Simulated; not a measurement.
# Hg2Cs4Se4, PBE: a self-consistent calculation at fixed positions

Program: an electronic-structure code (development build), plane waves with its own PAW datasets. The cell is strained, with displaced atoms. It was generated, and needn't be a real material.

## Input

Lengths are in Å, energies in eV and positions fractional. Keys for the starting density, mixing and convergence are left out.

```yaml
crystal:
  lattice:
    - [8.082893, 0.014566, -0.206523]
    - [0.018384, 10.292458, -0.182078]
    - [-0.118874, -0.083039, 4.835553]
  atoms:
    - { symbol: Hg, position: [0.501901, 0.504322, 0.005325] }
    - { symbol: Hg, position: [0.002504, 0.000822, 0.99691] }
    - { symbol: Cs, position: [0.396219, 0.827608, 0.505286] }
    - { symbol: Cs, position: [0.612851, 0.16504, 0.48809] }
    - { symbol: Cs, position: [0.889563, 0.66769, 0.504814] }
    - { symbol: Cs, position: [0.103303, 0.329633, 0.493677] }
    - { symbol: Se, position: [0.229413, 0.597141, 0.009467] }
    - { symbol: Se, position: [0.778033, 0.412948, 0.988369] }
    - { symbol: Se, position: [0.73741, 0.909955, 0.003358] }
    - { symbol: Se, position: [0.268518, 0.101079, 0.991728] }
kpoints:
  mp_grid: { grid: [3, 2, 4], shift: [0.5, 0.0, 0.5] }
magnetization:
  spin_polarized: false
scf:
  occupations: { method: fermi_dirac }
  lower_state_search: "off"
hamiltonian:
  pseudopotentials: { kind: paw }
  xc: pbe
basis:
  ecutwfc: 420
```

## Result

- Free energy: -72194.9749 eV per cell, -7219.4975 eV per atom (its zero depends on the PAW datasets)
- Energy extrapolated to zero smearing: -72194.9749 eV per cell
- Valence electrons: 140
- k-points at the start of the run: 12
- Spin: not polarised

Electrons near each atom are the smooth valence density's integral over a sphere (radii in Å: Hg 1.40, Cs 1.40, Se 1.40). The spheres may overlap, only waves up to 11 Å⁻¹ are summed, and the values aren't ionic charges.

| Atom | Electrons |
|---|---|
| Hg 1 | 18.70 |
| Hg 2 | 18.75 |
| Cs 3 | 6.70 |
| Cs 4 | 6.70 |
| Cs 5 | 6.71 |
| Cs 6 | 6.71 |
| Se 7 | 15.05 |
| Se 8 | 15.04 |
| Se 9 | 15.11 |
| Se 10 | 15.07 |

Long-wave Fourier components of the smooth valence density, as its integral over the cell times exp(-iG·r), in electrons:

| h k l | d, Å | Re | Im |
|---|---|---|---|
| 0 1 0 | 10.288 | -0.35 | 0.46 |
| 1 0 0 | 8.075 | 1.76 | 0.47 |
| 1 1 0 | 6.359 | 18.4 | -1.13 |
| 1 -1 0 | 6.345 | 19.6 | 0.81 |
| 0 2 0 | 5.144 | 42.5 | -2.89 |
| 0 0 1 | 4.829 | 65.1 | 0.09 |
| 0 1 -1 | 4.431 | -1.00 | -0.66 |
| 1 2 0 | 4.343 | -37.0 | 5.03 |
| 1 -2 0 | 4.334 | 38.3 | 1.51 |
| 0 1 1 | 4.314 | 0.45 | 1.10 |
| 1 0 -1 | 4.239 | 1.98 | -1.42 |
| 1 0 1 | 4.056 | 0.70 | 0.44 |
| 2 0 0 | 4.038 | -15.8 | 1.25 |
| 1 1 -1 | 3.964 | 28.6 | 0.20 |

This state isn't known to be the ground state.
